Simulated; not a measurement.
# Ba2PdO3, r2SCAN: a self-consistent calculation at fixed positions

Program: an electronic-structure code (development build), plane waves with its own PAW datasets. The cell is strained, with displaced atoms. It was generated, and needn't be a real material.

## Input

Lengths are in Å, energies in eV and positions fractional. Keys for the starting density, mixing and convergence are left out.

```yaml
crystal:
  lattice:
    - [0.024768, -0.00132, 3.822339]
    - [-0.008979, -4.198028, 0.001404]
    - [6.65808, 2.114348, -1.868824]
  atoms:
    - { symbol: Ba, position: [0.318516, 0.371381, 0.686676] }
    - { symbol: Ba, position: [0.615188, 0.641489, 0.288806] }
    - { symbol: Pd, position: [0.961465, 0.009439, 0.985776] }
    - { symbol: O, position: [0.041888, 0.514733, 0.016728] }
    - { symbol: O, position: [0.212901, 0.153985, 0.323652] }
    - { symbol: O, position: [0.872215, 0.849015, 0.713117] }
kpoints:
  mp_grid: { grid: [5, 5, 3], shift: [0.5, 0.0, 0.0] }
magnetization:
  spin_polarized: false
scf:
  occupations: { method: fermi_dirac }
  lower_state_search: "off"
hamiltonian:
  pseudopotentials: { kind: paw }
  xc: r2scan
basis:
  ecutwfc: 500
```

## Result

- Free energy: -20624.8434 eV per cell, -3437.4739 eV per atom (its zero depends on the PAW datasets)
- Energy extrapolated to zero smearing: -20624.8400 eV per cell
- Valence electrons: 56
- k-points at the start of the run: 38
- Spin: not polarised

Electrons near each atom are the smooth valence density's integral over a sphere (radii in Å: Ba 1.40, Pd 1.40, O 0.95). The spheres may overlap, only waves up to 11 Å⁻¹ are summed, and the values aren't ionic charges.

| Atom | Electrons |
|---|---|
| Ba 1 | 7.44 |
| Ba 2 | 7.43 |
| Pd 3 | 17.59 |
| O 4 | 5.65 |
| O 5 | 5.63 |
| O 6 | 5.73 |

Long-wave Fourier components of the smooth valence density, as its integral over the cell times exp(-iG·r), in electrons:

| h k l | d, Å | Re | Im |
|---|---|---|---|
| 0 0 1 | 6.665 | 13.2 | 0.86 |
| 0 1 -1 | 4.009 | 9.22 | -0.82 |
| 0 1 0 | 3.999 | 7.74 | -0.16 |
| 1 0 0 | 3.687 | 16.8 | -0.64 |
| 1 0 -1 | 3.662 | 19.2 | -0.46 |
| 0 0 2 | 3.333 | 3.14 | 1.96 |
| 0 1 -2 | 3.058 | 5.02 | -6.63 |
| 0 1 1 | 3.045 | 4.91 | 2.59 |
| 1 0 1 | 2.916 | 12.5 | 7.10 |
| 1 0 -2 | 2.879 | 13.3 | 1.14 |
| 1 1 -1 | 2.827 | 21.4 | 1.27 |
| 1 -1 0 | 2.825 | 20.5 | 3.29 |
| 1 -1 1 | 2.613 | 0.10 | 5.72 |
| 1 1 0 | 2.609 | 1.59 | 4.13 |

This state isn't known to be the ground state.
